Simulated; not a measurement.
# Pd3As, r2SCAN: a self-consistent calculation at fixed positions

Program: an electronic-structure code (development build), plane waves with its own PAW datasets. The cell is a known structure type with other elements put in, at an estimated volume. It was generated, and needn't be a real material.

## Input

Lengths are in Å, energies in eV and positions fractional. Keys for the starting density, mixing and convergence are left out.

```yaml
crystal:
  lattice:
    - [3.80810674, 0.0, 0.0]
    - [0.0, 3.80810674, 0.0]
    - [0.0, 0.0, 3.82848552]
  atoms:
    - { symbol: Pd, position: [0.0, 0.5, 0.5] }
    - { symbol: Pd, position: [0.5, 0.0, 0.5] }
    - { symbol: As, position: [0.0, 0.0, 0.0] }
    - { symbol: Pd, position: [0.5, 0.5, 0.0] }
kpoints:
  mp_grid: { grid: [5, 5, 5], shift: [0.5, 0.5, 0.0] }
magnetization:
  spin_polarized: false
scf:
  occupations: { method: fermi_dirac }
  lower_state_search: "off"
hamiltonian:
  pseudopotentials: { kind: paw }
  xc: r2scan
basis:
  ecutwfc: 500
```

## Result

- Free energy: -25822.2282 eV per cell, -6455.5571 eV per atom (its zero depends on the PAW datasets)
- Energy extrapolated to zero smearing: -25822.1785 eV per cell
- Valence electrons: 69
- k-points at the start of the run: 18
- Spin: not polarised

Electrons near each atom are the smooth valence density's integral over a sphere (radii in Å: Pd 1.40, As 1.40). The spheres may overlap, only waves up to 11 Å⁻¹ are summed, and the values aren't ionic charges.

| Atom | Electrons |
|---|---|
| Pd 1 | 17.59 |
| Pd 2 | 17.59 |
| As 3 | 14.18 |
| Pd 4 | 17.59 |

Long-wave Fourier components of the smooth valence density, as the integral over the cell of the density times exp(-iG·r), in electrons:

| h k l | d, Å | Re | Im |
|---|---|---|---|
| 0 0 1 | 3.829 | -2.25 | 0.00 |
| 0 1 0 | 3.808 | -2.25 | 0.00 |
| 1 0 0 | 3.808 | -2.25 | 0.00 |
| 0 1 1 | 2.700 | -1.37 | 0.00 |
| 0 1 -1 | 2.700 | -1.37 | 0.00 |
| 1 0 1 | 2.700 | -1.37 | 0.00 |
| 1 0 -1 | 2.700 | -1.37 | 0.00 |
| 1 1 0 | 2.693 | -1.37 | 0.00 |
| 1 -1 0 | 2.693 | -1.37 | 0.00 |
| 1 1 1 | 2.203 | 33.3 | 0.00 |
| 1 1 -1 | 2.203 | 33.3 | 0.00 |
| 1 -1 1 | 2.203 | 33.3 | 0.00 |
| 1 -1 -1 | 2.203 | 33.3 | 0.00 |
| 0 0 2 | 1.914 | 27.6 | 0.00 |

This state isn't known to be the ground state.
